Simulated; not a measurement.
# N2CH4, CAM-B3LYP: a self-consistent calculation at fixed positions

Program: an electronic-structure code (development build), plane waves with its own PAW datasets. The system is an isolated atom, molecule or cluster in a periodic box.

## Input

Lengths are in Å, energies in eV and positions fractional. Keys for the starting density, mixing and convergence are left out.

```yaml
crystal:
  lattice:
    - [13.605109, 0.0, 0.0]
    - [0.0, 14.719815, 0.0]
    - [0.0, 0.0, 12.883514]
  atoms:
    - { symbol: "N", position: [0.459775777, 0.432108509, 0.531966677] }
    - { symbol: "N", position: [0.449599584, 0.502873995, 0.484122084] }
    - { symbol: C, position: [0.520946611, 0.579095979, 0.501724917] }
    - { symbol: H, position: [0.41019721, 0.379133696, 0.516654459] }
    - { symbol: H, position: [0.48949987, 0.618369747, 0.566827965] }
    - { symbol: H, position: [0.525340236, 0.620866304, 0.433172035] }
    - { symbol: H, position: [0.58980279, 0.554729751, 0.522418776] }
kpoints:
  mp_grid: { grid: [1, 1, 1], shift: [0, 0, 0] }
magnetization:
  spin_polarized: false
scf:
  occupations: { method: fermi_dirac }
hamiltonian:
  pseudopotentials: { kind: paw }
  xc: cam_b3lyp
basis:
  ecutwfc: 420
```

## Result

- Free energy: -1084.3220 eV per cell, -154.9031 eV per atom (its zero depends on the PAW datasets)
- Valence electrons: 18
- k-points at the start of the run: 1
- Spin: not polarised

Electrons near each atom are the smooth valence density's integral over a sphere (radii in Å: N 1.02, C 1.06, H 0.66). The spheres may overlap, only waves up to 11 Å⁻¹ are summed, and the values aren't ionic charges.

| Atom | Electrons |
|---|---|
| N 1 | 5.54 |
| N 2 | 5.52 |
| C 3 | 4.69 |
| H 4 | 0.91 |
| H 5 | 0.85 |
| H 6 | 0.89 |
| H 7 | 0.95 |

Long-wave Fourier components of the smooth valence density, as its integral over the cell times exp(-iG·r), in electrons:

| h k l | d, Å | Re | Im |
|---|---|---|---|
| 0 1 0 | 14.720 | -15.9 | 0.87 |
| 1 0 0 | 13.605 | -16.8 | -2.15 |
| 0 0 1 | 12.883 | -17.2 | 0.77 |
| 1 1 0 | 9.991 | 13.7 | 1.11 |
| 1 -1 0 | 9.991 | 16.1 | 2.93 |
| 0 1 1 | 9.695 | 15.7 | -1.42 |
| 0 1 -1 | 9.695 | 14.8 | -0.17 |
| 1 0 1 | 9.355 | 16.2 | 1.34 |
| 1 0 -1 | 9.355 | 16.0 | 2.81 |
| 1 1 1 | 7.895 | -13.6 | -0.61 |
| 1 1 -1 | 7.895 | -12.6 | -1.61 |
| 1 -1 1 | 7.895 | -15.0 | -2.07 |
| 1 -1 -1 | 7.895 | -15.8 | -3.48 |
| 0 2 0 | 7.360 | 10.7 | -1.15 |

This state isn't known to be the ground state.
